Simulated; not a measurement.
# Sn4Ir4, r2SCAN: a self-consistent calculation at fixed positions

Program: an electronic-structure code (development build), plane waves with its own PAW datasets. The cell is a known structure type with other elements put in, at an estimated volume. It was generated, and needn't be a real material.

## Input

Lengths are in Å, energies in eV and positions fractional. Keys for the starting density, mixing and convergence are left out.

```yaml
crystal:
  lattice:
    - [6.079771, 0.0, 0.0]
    - [0.0, 3.512441, 0.0]
    - [0.0, 0.0, 6.861894]
  atoms:
    - { symbol: Sn, position: [0.19, 0.25, 0.57] }
    - { symbol: Sn, position: [0.31, 0.75, 0.07] }
    - { symbol: Sn, position: [0.69, 0.25, 0.93] }
    - { symbol: Sn, position: [0.81, 0.75, 0.43] }
    - { symbol: Ir, position: [0.005, 0.25, 0.2] }
    - { symbol: Ir, position: [0.495, 0.75, 0.7] }
    - { symbol: Ir, position: [0.505, 0.25, 0.3] }
    - { symbol: Ir, position: [0.995, 0.75, 0.8] }
kpoints:
  mp_grid: { grid: [3, 5, 3], shift: [0.5, 0.5, 0.5] }
magnetization:
  spin_polarized: false
scf:
  occupations: { method: fermi_dirac }
  lower_state_search: "off"
hamiltonian:
  pseudopotentials: { kind: paw }
  xc: r2scan
basis:
  ecutwfc: 500
```

## Result

- Free energy: -71950.5874 eV per cell, -8993.8234 eV per atom (its zero depends on the PAW datasets)
- Energy extrapolated to zero smearing: -71950.5335 eV per cell
- Valence electrons: 124
- k-points at the start of the run: 12
- Spin: not polarised

Electrons near each atom are the smooth valence density's integral over a sphere (radii in Å: Sn 1.40, Ir 1.40). The spheres may overlap, only waves up to 11 Å⁻¹ are summed, and the values aren't ionic charges.

| Atom | Electrons |
|---|---|
| Sn 1 | 12.53 |
| Sn 2 | 12.53 |
| Sn 3 | 12.53 |
| Sn 4 | 12.53 |
| Ir 5 | 16.08 |
| Ir 6 | 16.08 |
| Ir 7 | 16.08 |
| Ir 8 | 16.08 |

Long-wave Fourier components of the smooth valence density, as the integral over the cell of the density times exp(-iG·r), in electrons:

| h k l | d, Å | Re | Im |
|---|---|---|---|
| 1 0 1 | 4.551 | 2.26 | 0.00 |
| 1 0 -1 | 4.551 | 2.26 | 0.00 |
| 0 0 2 | 3.431 | -13.5 | 0.00 |
| 0 1 1 | 3.127 | -25.2 | 0.00 |
| 0 1 -1 | 3.127 | 25.2 | 0.00 |
| 2 0 0 | 3.040 | 16.5 | 0.00 |
| 1 0 2 | 2.988 | -23.9 | 0.00 |
| 1 0 -2 | 2.988 | 23.9 | 0.00 |
| 1 1 1 | 2.780 | 25.2 | 0.00 |
| 1 1 -1 | 2.780 | 25.2 | 0.00 |
| 1 -1 1 | 2.780 | -25.2 | 0.00 |
| 1 -1 -1 | 2.780 | -25.2 | 0.00 |
| 2 0 1 | 2.779 | 6.68 | 0.00 |
| 2 0 -1 | 2.779 | -6.68 | 0.00 |

This state isn't known to be the ground state.
